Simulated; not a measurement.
# FeSnAg2S4, r2SCAN +U: a self-consistent calculation at fixed positions

Program: an electronic-structure code (development build), plane waves with its own PAW datasets. The cell matches entry 1008963 of the Crystallography Open Database, at 0.991 times its volume per atom.

## Input

Lengths are in Å, energies in eV and positions fractional. Keys for the starting density, mixing and convergence are left out.

```yaml
crystal:
  lattice:
    - [-2.86107418, 2.86107418, 5.46295698]
    - [2.86107418, -2.86107418, 5.46295698]
    - [2.86107418, 2.86107418, -5.46295698]
  atoms:
    - { symbol: Fe, position: [0.0, 0.0, 0.0] }
    - { symbol: Sn, position: [0.5, 0.5, 0.0] }
    - { symbol: Ag, position: [0.25, 0.75, 0.5] }
    - { symbol: Ag, position: [0.75, 0.25, 0.5] }
    - { symbol: S, position: [0.377, 0.377, 0.49] }
    - { symbol: S, position: [0.623, 0.113, 0.0] }
    - { symbol: S, position: [0.887, 0.887, 0.51] }
    - { symbol: S, position: [0.113, 0.623, 0.0] }
kpoints:
  mp_grid: { grid: [4, 4, 5], shift: [0.5, 0.5, 0.5] }
magnetization:
  spin_polarized: true
scf:
  occupations: { method: cold, width: 0.0663 }
hamiltonian:
  pseudopotentials: { kind: paw }
  xc: r2scan
  hubbard:
    projectors: all-electron-ortho-atomic
    sites: [{ species: Fe, l: d, u_eff: 4.01 }]
basis:
  ecutwfc: 500
```

## Result

- Free energy: -29357.0464 eV per cell, -3669.6308 eV per atom (its zero depends on the PAW datasets)
- Energy extrapolated to zero smearing: -29357.0464 eV per cell
- Valence electrons: 92
- k-points at the start of the run: 26
- Spin: collinear
- Total spin moment of the cell: about 4.0 μB

Electrons near each atom are the smooth valence density's integral over a sphere (radii in Å: Fe 1.40, Sn 1.40, Ag 1.40, S 1.32). The spheres may overlap, only waves up to 11 Å⁻¹ are summed, and the values aren't ionic charges. The spin moments are the program's own, from other spheres that don't overlap.

| Atom | Electrons | Spin moment, μB |
|---|---|---|
| Fe 1 | 15.04 | 3.58 |
| Sn 2 | 12.16 | 0.00 |
| Ag 3 | 18.32 | 0.02 |
| Ag 4 | 18.32 | 0.02 |
| S 5 | 5.46 | 0.02 |
| S 6 | 5.46 | 0.02 |
| S 7 | 5.46 | 0.02 |
| S 8 | 5.46 | 0.02 |

Eigenvalues of the Hubbard occupation matrices (spin up; spin down):

- Fe 1 3d: 0.99 0.99 0.99 1.00 1.00; 0.04 0.07 0.07 0.12 0.97

Long-wave Fourier components of the smooth valence density, as its integral over the cell times exp(-iG·r), in electrons:

| h k l | d, Å | Re | Im |
|---|---|---|---|
| 1 1 -1 | 5.463 | -9.34 | 0.00 |
| 0 1 0 | 5.069 | 3.15 | 0.00 |
| 0 1 -1 | 5.069 | 3.15 | 0.00 |
| 1 0 0 | 5.069 | 3.15 | 0.00 |
| 1 0 -1 | 5.069 | 3.15 | 0.00 |
| 0 0 1 | 4.046 | -7.25 | 0.00 |
| 1 -1 0 | 4.046 | -7.25 | 0.00 |
| 0 2 -1 | 3.252 | 47.0 | -12.0 |
| 1 1 0 | 3.252 | 47.0 | 12.0 |
| 1 1 -2 | 3.252 | 47.0 | 12.0 |
| 2 0 -1 | 3.252 | 47.0 | -12.0 |
| 1 2 -2 | 3.072 | 2.94 | 0.00 |
| 1 2 -1 | 3.072 | 2.94 | 0.00 |
| 2 1 -2 | 3.072 | 2.94 | 0.00 |

This state isn't known to be the ground state.
